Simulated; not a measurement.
# TbRbO2, HSE06: a self-consistent calculation at fixed positions

Program: an electronic-structure code (development build), plane waves with its own PAW datasets. The cell is a known structure type with other elements put in, then strained and with its atoms displaced. It was generated, and needn't be a real material.

## Input

Lengths are in Å, energies in eV and positions fractional. Keys for the starting density, mixing and convergence are left out.

```yaml
crystal:
  lattice:
    - [1.802817, 3.120798, 0.012583]
    - [-1.800811, 3.11964, 0.01664]
    - [-0.007948, -2.049877, 6.400657]
  atoms:
    - { symbol: Tb, position: [0.490598, 0.466084, 0.494046], spin: 6.0 }
    - { symbol: Rb, position: [0.016197, 0.972298, 0.030811] }
    - { symbol: O, position: [0.292133, 0.10065, 0.630249] }
    - { symbol: O, position: [0.792593, 0.817241, 0.338894] }
kpoints:
  mp_grid: { grid: [6, 6, 3], shift: [0, 0, 0] }
magnetization:
  spin_polarized: true
scf:
  occupations: { method: fermi_dirac }
hamiltonian:
  pseudopotentials: { kind: paw }
  xc: hse06
basis:
  ecutwfc: 420
```

## Result

- Free energy: -14354.4357 eV per cell, -3588.6089 eV per atom (its zero depends on the PAW datasets)
- Energy extrapolated to zero smearing: -14354.4357 eV per cell
- Valence electrons: 40
- k-points at the start of the run: 56
- Spin: collinear
- Total spin moment of the cell: about 6.0 μB

Electrons near each atom are the smooth valence density's integral over a sphere (radii in Å: Tb 1.40, Rb 1.40, O 0.95). The spheres may overlap, only waves up to 11 Å⁻¹ are summed, and the values aren't ionic charges. The spin moments are the program's own, from other spheres that don't overlap.

| Atom | Electrons | Spin moment, μB |
|---|---|---|
| Tb 1 | 17.06 | 5.81 |
| Rb 2 | 7.51 | 0.00 |
| O 3 | 5.75 | 0.00 |
| O 4 | 5.75 | 0.00 |

Long-wave Fourier components of the smooth valence density, as its integral over the cell times exp(-iG·r), in electrons:

| h k l | d, Å | Re | Im |
|---|---|---|---|
| 0 0 1 | 6.410 | -16.5 | -2.71 |
| 0 0 2 | 3.205 | 13.7 | -1.26 |
| 0 1 0 | 3.083 | -1.43 | -0.21 |
| 1 0 0 | 3.083 | -7.43 | -1.12 |
| 1 1 -1 | 3.075 | -7.52 | -1.59 |
| 1 1 0 | 2.976 | 7.98 | 3.46 |
| 1 0 -1 | 2.967 | 8.69 | 3.22 |
| 0 1 -1 | 2.962 | 6.01 | 1.98 |
| 0 1 1 | 2.625 | 15.3 | 3.22 |
| 1 0 1 | 2.621 | 20.2 | -1.12 |
| 1 1 -2 | 2.606 | 19.8 | 2.13 |
| 1 1 1 | 2.434 | 1.25 | -2.62 |
| 1 0 -2 | 2.421 | -0.12 | -2.33 |
| 0 1 -2 | 2.415 | -2.52 | 0.50 |

This state isn't known to be the ground state. A hybrid can settle in a wrong state on a partly filled d or f shell, so these values are doubtful.
